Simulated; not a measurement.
# Si2Ho, a composed functional: a self-consistent calculation at fixed positions

Program: an electronic-structure code (development build), plane waves with its own PAW datasets. The cell is a known structure type with other elements put in, at an estimated volume. It was generated, and needn't be a real material.

## Input

Lengths are in Å, energies in eV and positions fractional. Keys for the starting density, mixing and convergence are left out.

```yaml
crystal:
  lattice:
    - [0.0, 3.449373, 0.0]
    - [3.449373, 0.0, 0.0]
    - [1.724686, 1.724686, -4.201917]
  atoms:
    - { symbol: Si, position: [0.3347, 0.3347, 0.3306] }
    - { symbol: Si, position: [0.6653, 0.6653, 0.6694] }
    - { symbol: Ho, position: [0.0, 0.0, 0.0], spin: 4.0 }
kpoints:
  mp_grid: { grid: [3, 3, 3], shift: [0, 0, 0] }
magnetization:
  spin_polarized: true
scf:
  occupations: { method: fermi_dirac }
hamiltonian:
  pseudopotentials: { kind: paw }
  xc: { preset: r2scan0, exx: 0.161 }
basis:
  ecutwfc: 500
```

## Result

The hybrid ran on the mesh above. Its free energy and density were then corrected to a 6×6×4 mesh, by adding the change that an r2SCAN run showed between the two meshes.

- Free energy: -12606.8580 eV per cell, -4202.2860 eV per atom (its zero depends on the PAW datasets)
- Valence electrons: 29
- Spin: collinear
- Total spin moment of the cell: about 5.4 μB

Electrons near each atom are the smooth valence density's integral over a sphere (radii in Å: Si 1.40, Ho 1.40). The spheres may overlap, only waves up to 11 Å⁻¹ are summed, and the values aren't ionic charges. The spin moments are the program's own, from other spheres that don't overlap.

| Atom | Electrons | Spin moment, μB |
|---|---|---|
| Si 1 | 3.41 | 0.26 |
| Si 2 | 3.41 | 0.26 |
| Ho 3 | 19.19 | 4.49 |

Long-wave Fourier components of the smooth valence density, as its integral over the cell times exp(-iG·r), in electrons:

| h k l | d, Å | Re | Im |
|---|---|---|---|
| 0 0 1 | 4.202 | 14.2 | 0.00 |
| 0 1 0 | 3.191 | 12.7 | 0.00 |
| 0 1 1 | 3.191 | 12.7 | 0.00 |
| 1 0 0 | 3.191 | 12.7 | 0.00 |
| 1 0 1 | 3.191 | 12.7 | 0.00 |
| 1 -1 0 | 2.439 | 12.2 | 0.00 |
| 1 1 1 | 2.439 | 12.2 | 0.00 |
| 0 1 2 | 2.175 | 10.4 | 0.00 |
| 0 1 -1 | 2.175 | 10.4 | 0.00 |
| 1 0 2 | 2.175 | 10.4 | 0.00 |
| 1 0 -1 | 2.175 | 10.4 | 0.00 |
| 1 -1 1 | 2.109 | 9.75 | 0.00 |
| 1 -1 -1 | 2.109 | 9.75 | 0.00 |
| 1 1 0 | 2.109 | 9.75 | 0.00 |

This state isn't known to be the ground state. A hybrid can settle in a wrong state on a partly filled d or f shell, so these values are doubtful.
